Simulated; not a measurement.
# K4N4C4Se4, r2SCAN: a self-consistent calculation at fixed positions

Program: an electronic-structure code (development build), plane waves with its own PAW datasets. The cell is a known structure type with other elements put in, then strained and with its atoms displaced. It was generated, and needn't be a real material.

## Input

Lengths are in Å, energies in eV and positions fractional. Keys for the starting density, mixing and convergence are left out.

```yaml
crystal:
  lattice:
    - [6.879879, 0.051924, -0.025157]
    - [0.059097, 8.002034, 0.090804]
    - [-0.025063, 0.079484, 6.971066]
  atoms:
    - { symbol: K, position: [0.214768, 0.999145, 0.751503] }
    - { symbol: K, position: [0.785215, 0.498715, 0.25253] }
    - { symbol: K, position: [0.785817, 0.995957, 0.25637] }
    - { symbol: K, position: [0.205804, 0.492621, 0.74346] }
    - { symbol: "N", position: [0.075823, 0.250311, 0.390409] }
    - { symbol: "N", position: [0.923167, 0.252683, 0.894592] }
    - { symbol: "N", position: [0.078989, 0.747211, 0.08553] }
    - { symbol: "N", position: [0.910857, 0.754134, 0.600212] }
    - { symbol: C, position: [0.215916, 0.256622, 0.286897] }
    - { symbol: C, position: [0.796079, 0.249319, 0.789478] }
    - { symbol: C, position: [0.20665, 0.746811, 0.222851] }
    - { symbol: C, position: [0.791828, 0.748761, 0.710382] }
    - { symbol: Se, position: [0.395229, 0.24569, 0.110047] }
    - { symbol: Se, position: [0.620208, 0.248918, 0.588314] }
    - { symbol: Se, position: [0.383717, 0.751477, 0.402315] }
    - { symbol: Se, position: [0.620291, 0.742836, 0.892344] }
kpoints:
  mp_grid: { grid: [3, 3, 3], shift: [0.0, 0.0, 0.0] }
magnetization:
  spin_polarized: false
scf:
  occupations: { method: cold, width: 0.0126 }
  lower_state_search: "off"
hamiltonian:
  pseudopotentials: { kind: paw }
  xc: r2scan
basis:
  ecutwfc: 500
```

## Result

- Free energy: -30633.6331 eV per cell, -1914.6021 eV per atom (its zero depends on the PAW datasets)
- Energy extrapolated to zero smearing: -30633.6331 eV per cell
- Valence electrons: 136
- k-points at the start of the run: 14
- Spin: not polarised

Electrons near each atom are the smooth valence density's integral over a sphere (radii in Å: K 1.40, N 1.02, C 1.06, Se 1.40). The spheres may overlap, only waves up to 11 Å⁻¹ are summed, and the values aren't ionic charges.

| Atom | Electrons |
|---|---|
| K 1 | 7.79 |
| K 2 | 7.81 |
| K 3 | 7.80 |
| K 4 | 7.79 |
| N 5 | 5.22 |
| N 6 | 5.39 |
| N 7 | 5.02 |
| N 8 | 5.43 |
| C 9 | 4.64 |
| C 10 | 4.80 |
| C 11 | 4.37 |
| C 12 | 4.99 |
| Se 13 | 15.36 |
| Se 14 | 15.22 |
| Se 15 | 15.37 |
| Se 16 | 15.40 |

Long-wave Fourier components of the smooth valence density, as its integral over the cell times exp(-iG·r), in electrons:

| h k l | d, Å | Re | Im |
|---|---|---|---|
| 0 1 0 | 8.000 | -0.32 | -0.18 |
| 0 0 1 | 6.970 | -2.30 | -0.70 |
| 1 0 0 | 6.879 | -16.8 | 1.71 |
| 0 1 1 | 5.315 | -2.64 | 0.12 |
| 1 1 0 | 5.255 | -0.36 | -0.04 |
| 0 1 -1 | 5.197 | 1.83 | 0.90 |
| 1 -1 0 | 5.178 | -0.54 | -1.06 |
| 1 0 -1 | 4.914 | 12.3 | -2.05 |
| 1 0 1 | 4.878 | -10.5 | 1.69 |
| 1 1 1 | 4.215 | -16.5 | -1.19 |
| 1 -1 -1 | 4.197 | 20.6 | -2.58 |
| 1 1 -1 | 4.178 | -20.9 | 0.21 |
| 1 -1 1 | 4.116 | 17.2 | -0.39 |
| 0 2 0 | 4.000 | -53.4 | -0.41 |

This state isn't known to be the ground state.
